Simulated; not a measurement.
# B2Os3Lu, PBE with spin-orbit coupling: a self-consistent calculation at fixed positions

Program: an electronic-structure code (development build), plane waves with its own PAW datasets. The cell is strained, with displaced atoms. It was generated, and needn't be a real material.

## Input

Lengths are in Å, energies in eV and positions fractional. Keys for the starting density, mixing and convergence are left out.

```yaml
crystal:
  lattice:
    - [5.307036, 0.000252, -1.0e-05]
    - [-2.6533, 4.595519, 0.000252]
    - [-6.0e-06, 0.00016, 2.980574]
  atoms:
    - { symbol: B, position: [0.328203, 0.661096, 0.012523] }
    - { symbol: B, position: [0.652254, 0.331323, 0.005395] }
    - { symbol: Os, position: [0.502925, 0.007384, 0.490012] }
    - { symbol: Os, position: [0.498279, 0.510484, 0.501988] }
    - { symbol: Os, position: [0.006548, 0.502773, 0.505047] }
    - { symbol: Lu, position: [0.996737, 0.005671, 0.991814] }
kpoints:
  mp_grid: { grid: [4, 4, 6], shift: [0.0, 0.0, 0.0] }
magnetization:
  noncollinear: true
  spin_orbit: true
scf:
  occupations: { method: fermi_dirac }
hamiltonian:
  pseudopotentials: { kind: paw_fr }
  xc: pbe
basis:
  ecutwfc: 420
```

## Result

- Free energy: -49304.0202 eV per cell, -8217.3367 eV per atom (its zero depends on the PAW datasets)
- Energy extrapolated to zero smearing: -49303.9549 eV per cell
- Valence electrons: 79
- k-points at the start of the run: 52
- Spin: spinor wavefunctions, with every site's spin moment under 0.01 μB

Electrons near each atom are the smooth valence density's integral over a sphere (radii in Å: B 1.15, Os 1.40, Lu 1.40). The spheres may overlap, only waves up to 11 Å⁻¹ are summed, and the values aren't ionic charges.

| Atom | Electrons |
|---|---|
| B 1 | 3.72 |
| B 2 | 3.59 |
| Os 3 | 15.51 |
| Os 4 | 15.57 |
| Os 5 | 15.49 |
| Lu 6 | 23.13 |

Long-wave Fourier components of the smooth valence density, as its integral over the cell times exp(-iG·r), in electrons:

| h k l | d, Å | Re | Im |
|---|---|---|---|
| 1 0 0 | 4.596 | 6.21 | -0.14 |
| 1 -1 0 | 4.596 | 6.41 | 2.01 |
| 0 1 0 | 4.596 | 6.29 | -0.34 |
| 0 0 1 | 2.981 | -7.16 | 0.54 |
| 2 -1 0 | 2.654 | 10.1 | 1.36 |
| 1 1 0 | 2.654 | 10.1 | 0.55 |
| 1 -2 0 | 2.653 | 10.1 | -0.32 |
| 1 0 1 | 2.501 | 21.4 | 1.95 |
| 0 1 1 | 2.501 | 21.5 | -0.78 |
| 1 -1 -1 | 2.501 | 21.6 | -0.89 |
| 1 0 -1 | 2.501 | 21.5 | -0.97 |
| 1 -1 1 | 2.501 | 21.5 | 1.45 |
| 0 1 -1 | 2.501 | 21.4 | -0.90 |
| 2 0 0 | 2.298 | 32.7 | -0.16 |

This state isn't known to be the ground state.
